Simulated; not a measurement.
# Rh2La2In4, PBE: a self-consistent calculation at fixed positions

Program: an electronic-structure code (development build), plane waves with its own PAW datasets. The cell matches entry 7222787 of the Crystallography Open Database, at 0.989 times its volume per atom.

## Input

Lengths are in Å, energies in eV and positions fractional. Keys for the starting density, mixing and convergence are left out.

```yaml
crystal:
  lattice:
    - [4.465634, 0.0, 0.0]
    - [2.232817, -5.109774, 0.0]
    - [0.0, 0.0, -7.921968]
  atoms:
    - { symbol: Rh, position: [0.78927, 0.42146, 0.75] }
    - { symbol: Rh, position: [0.21073, 0.57854, 0.25] }
    - { symbol: La, position: [0.06437, 0.87126, 0.75] }
    - { symbol: La, position: [0.93563, 0.12874, 0.25] }
    - { symbol: In, position: [0.35174, 0.29652, 0.94903] }
    - { symbol: In, position: [0.64826, 0.70348, 0.44903] }
    - { symbol: In, position: [0.64826, 0.70348, 0.05097] }
    - { symbol: In, position: [0.35174, 0.29652, 0.55097] }
kpoints:
  mp_grid: { grid: [5, 4, 3], shift: [0.5, 0.5, 0.0] }
magnetization:
  spin_polarized: false
scf:
  occupations: { method: gaussian, width: 0.026 }
  lower_state_search: "off"
hamiltonian:
  pseudopotentials: { kind: paw }
  xc: pbe
basis:
  ecutwfc: 420
```

## Result

- Free energy: -47702.3982 eV per cell, -5962.7998 eV per atom (its zero depends on the PAW datasets)
- Energy extrapolated to zero smearing: -47702.3968 eV per cell
- Valence electrons: 108
- k-points at the start of the run: 20
- Spin: not polarised

Electrons near each atom are the smooth valence density's integral over a sphere (radii in Å: Rh 1.40, La 1.40, In 1.40). The spheres may overlap, only waves up to 11 Å⁻¹ are summed, and the values aren't ionic charges.

| Atom | Electrons |
|---|---|
| Rh 1 | 16.34 |
| Rh 2 | 16.34 |
| La 3 | 8.28 |
| La 4 | 8.28 |
| In 5 | 11.59 |
| In 6 | 11.59 |
| In 7 | 11.59 |
| In 8 | 11.59 |

Long-wave Fourier components of the smooth valence density, as its integral over the cell times exp(-iG·r), in electrons:

| h k l | d, Å | Re | Im |
|---|---|---|---|
| 0 1 0 | 5.110 | -27.3 | 0.00 |
| 0 1 1 | 4.294 | 15.2 | 0.00 |
| 0 1 -1 | 4.294 | -15.2 | 0.00 |
| 1 0 0 | 4.092 | -4.95 | 0.00 |
| 1 1 0 | 4.092 | -4.95 | 0.00 |
| 0 0 2 | 3.961 | -8.08 | 0.00 |
| 1 0 1 | 3.636 | -11.0 | 0.00 |
| 1 0 -1 | 3.636 | 11.0 | 0.00 |
| 1 1 1 | 3.636 | 10.9 | 0.00 |
| 1 1 -1 | 3.636 | -10.9 | 0.00 |
| 0 1 2 | 3.131 | 6.49 | 0.00 |
| 0 1 -2 | 3.131 | 6.49 | 0.00 |
| 1 0 2 | 2.846 | -25.5 | 0.00 |
| 1 0 -2 | 2.846 | -25.5 | 0.00 |

This state isn't known to be the ground state.
